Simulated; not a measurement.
# Sc2Si2O7, r2SCAN: a self-consistent calculation at fixed positions

Program: an electronic-structure code (development build), plane waves with its own PAW datasets. The cell is strained, with displaced atoms. It was generated, and needn't be a real material.

## Input

Lengths are in Å, energies in eV and positions fractional. Keys for the starting density, mixing and convergence are left out.

```yaml
crystal:
  lattice:
    - [3.233749, 4.257473, 0.003393]
    - [3.261154, -4.278426, -0.005466]
    - [1.067514, -0.008205, -4.562748]
  atoms:
    - { symbol: Sc, position: [0.302297, 0.695703, 0.493082] }
    - { symbol: Sc, position: [0.702705, 0.304103, 0.499667] }
    - { symbol: Si, position: [0.221346, 0.223698, 0.058259] }
    - { symbol: Si, position: [0.774772, 0.780745, 0.937106] }
    - { symbol: O, position: [0.006029, 0.001133, 0.997376] }
    - { symbol: O, position: [0.404913, 0.402045, 0.764888] }
    - { symbol: O, position: [0.596646, 0.595318, 0.236631] }
    - { symbol: O, position: [0.404141, 0.098159, 0.270894] }
    - { symbol: O, position: [0.90502, 0.602937, 0.733439] }
    - { symbol: O, position: [0.597442, 0.898996, 0.726045] }
    - { symbol: O, position: [0.097527, 0.396475, 0.272845] }
kpoints:
  mp_grid: { grid: [4, 4, 4], shift: [0.5, 0.5, 0.0] }
magnetization:
  spin_polarized: false
scf:
  occupations: { method: fermi_dirac, width: 0.0101 }
  lower_state_search: "off"
hamiltonian:
  pseudopotentials: { kind: paw }
  xc: r2scan
basis:
  ecutwfc: 500
```

## Result

- Free energy: -9558.0332 eV per cell, -868.9121 eV per atom (its zero depends on the PAW datasets)
- Energy extrapolated to zero smearing: -9558.0332 eV per cell
- Valence electrons: 72
- k-points at the start of the run: 32
- Spin: not polarised

Electrons near each atom are the smooth valence density's integral over a sphere (radii in Å: Sc 1.40, Si 1.40, O 0.95). The spheres may overlap, only waves up to 11 Å⁻¹ are summed, and the values aren't ionic charges.

| Atom | Electrons |
|---|---|
| Sc 1 | 9.77 |
| Sc 2 | 9.75 |
| Si 3 | 7.65 |
| Si 4 | 7.46 |
| O 5 | 6.15 |
| O 6 | 5.95 |
| O 7 | 5.94 |
| O 8 | 5.85 |
| O 9 | 5.87 |
| O 10 | 5.88 |
| O 11 | 5.88 |

Long-wave Fourier components of the smooth valence density, as its integral over the cell times exp(-iG·r), in electrons:

| h k l | d, Å | Re | Im |
|---|---|---|---|
| 0 1 0 | 5.095 | -8.40 | -0.07 |
| 1 0 0 | 5.067 | -8.18 | -0.12 |
| 0 0 1 | 4.562 | -9.05 | -0.21 |
| 1 -1 0 | 4.268 | 0.38 | 0.05 |
| 0 1 1 | 3.763 | 2.47 | 0.13 |
| 1 0 1 | 3.745 | 2.28 | 0.02 |
| 1 1 0 | 3.162 | 0.03 | -0.38 |
| 0 1 -1 | 3.124 | 14.7 | -0.17 |
| 1 0 -1 | 3.120 | 14.6 | -0.46 |
| 1 -1 -1 | 3.120 | 18.0 | -0.91 |
| 1 -1 1 | 3.114 | 18.5 | -0.17 |
| 1 1 1 | 2.930 | -15.4 | -0.24 |
| 1 -2 0 | 2.600 | 6.53 | -0.12 |
| 2 -1 0 | 2.589 | 6.68 | -0.45 |

This state isn't known to be the ground state.
